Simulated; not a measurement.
# Cs4F12Pb4, a composed functional: a self-consistent calculation at fixed positions

Program: an electronic-structure code (development build), plane waves with its own PAW datasets. The cell is disordered. It was generated, and needn't be a real material.

## Input

Lengths are in Å, energies in eV and positions fractional. Keys for the starting density, mixing and convergence are left out.

```yaml
crystal:
  lattice:
    - [8.066134, -1.069624, -1.352195]
    - [-0.016555, 8.08212, -1.457829]
    - [2.034556, -1.165473, 7.163276]
  atoms:
    - { symbol: Cs, position: [0.496064, 0.627579, 0.916891] }
    - { symbol: Cs, position: [0.342966, 0.1908, 0.497321] }
    - { symbol: Cs, position: [0.849942, 0.317493, 0.586047] }
    - { symbol: Cs, position: [0.223722, 0.214452, 0.013534] }
    - { symbol: F, position: [0.965601, 0.622983, 0.901432] }
    - { symbol: F, position: [0.909245, 0.793039, 0.116195] }
    - { symbol: F, position: [0.758336, 0.801096, 0.44063] }
    - { symbol: F, position: [0.140278, 0.458111, 0.392579] }
    - { symbol: F, position: [0.846733, 0.810719, 0.851182] }
    - { symbol: F, position: [0.727129, 0.659318, 0.582063] }
    - { symbol: F, position: [0.675277, 0.380682, 0.226535] }
    - { symbol: F, position: [0.225535, 0.799197, 0.213413] }
    - { symbol: F, position: [0.932842, 0.080913, 0.187751] }
    - { symbol: F, position: [0.114739, 0.863335, 0.043374] }
    - { symbol: F, position: [0.434542, 0.982694, 0.11321] }
    - { symbol: F, position: [0.836667, 0.494335, 0.039951] }
    - { symbol: Pb, position: [0.486288, 0.598221, 0.398354] }
    - { symbol: Pb, position: [0.678485, 0.957359, 0.254122] }
    - { symbol: Pb, position: [0.222492, 0.784526, 0.680307] }
    - { symbol: Pb, position: [0.601614, 0.981503, 0.725856] }
kpoints:
  mp_grid: { grid: [3, 3, 3], shift: [0.5, 0.5, 0.5] }
magnetization:
  spin_polarized: false
scf:
  occupations: { method: fermi_dirac, width: 0.0932 }
  lower_state_search: "off"
hamiltonian:
  pseudopotentials: { kind: paw }
  xc: { exchange: { slater: 0.77, b88: 0.23 }, correlation: lyp }
basis:
  ecutwfc: 420
```

## Result

- Free energy: -77831.4562 eV per cell, -3891.5728 eV per atom (its zero depends on the PAW datasets)
- Energy extrapolated to zero smearing: -77831.2479 eV per cell
- Valence electrons: 176
- k-points at the start of the run: 14
- Spin: not polarised

Electrons near each atom are the smooth valence density's integral over a sphere (radii in Å: Cs 1.40, F 0.96, Pb 1.40). The spheres may overlap, only waves up to 11 Å⁻¹ are summed, and the values aren't ionic charges.

| Atom | Electrons |
|---|---|
| Cs 1 | 6.67 |
| Cs 2 | 6.65 |
| Cs 3 | 6.65 |
| Cs 4 | 6.64 |
| F 5 | 6.46 |
| F 6 | 6.50 |
| F 7 | 6.60 |
| F 8 | 6.56 |
| F 9 | 6.50 |
| F 10 | 6.59 |
| F 11 | 6.52 |
| F 12 | 6.49 |
| F 13 | 6.60 |
| F 14 | 6.48 |
| F 15 | 6.61 |
| F 16 | 6.44 |
| Pb 17 | 11.85 |
| Pb 18 | 11.87 |
| Pb 19 | 11.82 |
| Pb 20 | 11.84 |

Long-wave Fourier components of the smooth valence density, as the integral over the cell of the density times exp(-iG·r), in electrons:

| h k l | d, Å | Re | Im |
|---|---|---|---|
| 1 0 0 | 8.164 | -4.85 | 17.6 |
| 0 1 0 | 7.761 | 11.7 | 41.0 |
| 0 0 1 | 7.100 | 3.45 | -16.3 |
| 0 1 -1 | 6.313 | 21.1 | 8.47 |
| 1 -1 0 | 5.811 | -0.98 | -2.11 |
| 1 0 1 | 5.650 | 23.1 | -1.37 |
| 1 1 0 | 5.456 | -11.2 | 2.12 |
| 1 -1 1 | 5.377 | 4.17 | -33.7 |
| 1 0 -1 | 5.106 | 16.5 | -2.97 |
| 1 1 -1 | 4.683 | 0.62 | 13.3 |
| 0 1 1 | 4.575 | 3.01 | 2.54 |
| 2 0 0 | 4.082 | -16.4 | -1.90 |
| 1 1 1 | 4.040 | 1.27 | -9.17 |
| 0 2 -1 | 3.967 | -2.29 | 21.3 |

This state isn't known to be the ground state.
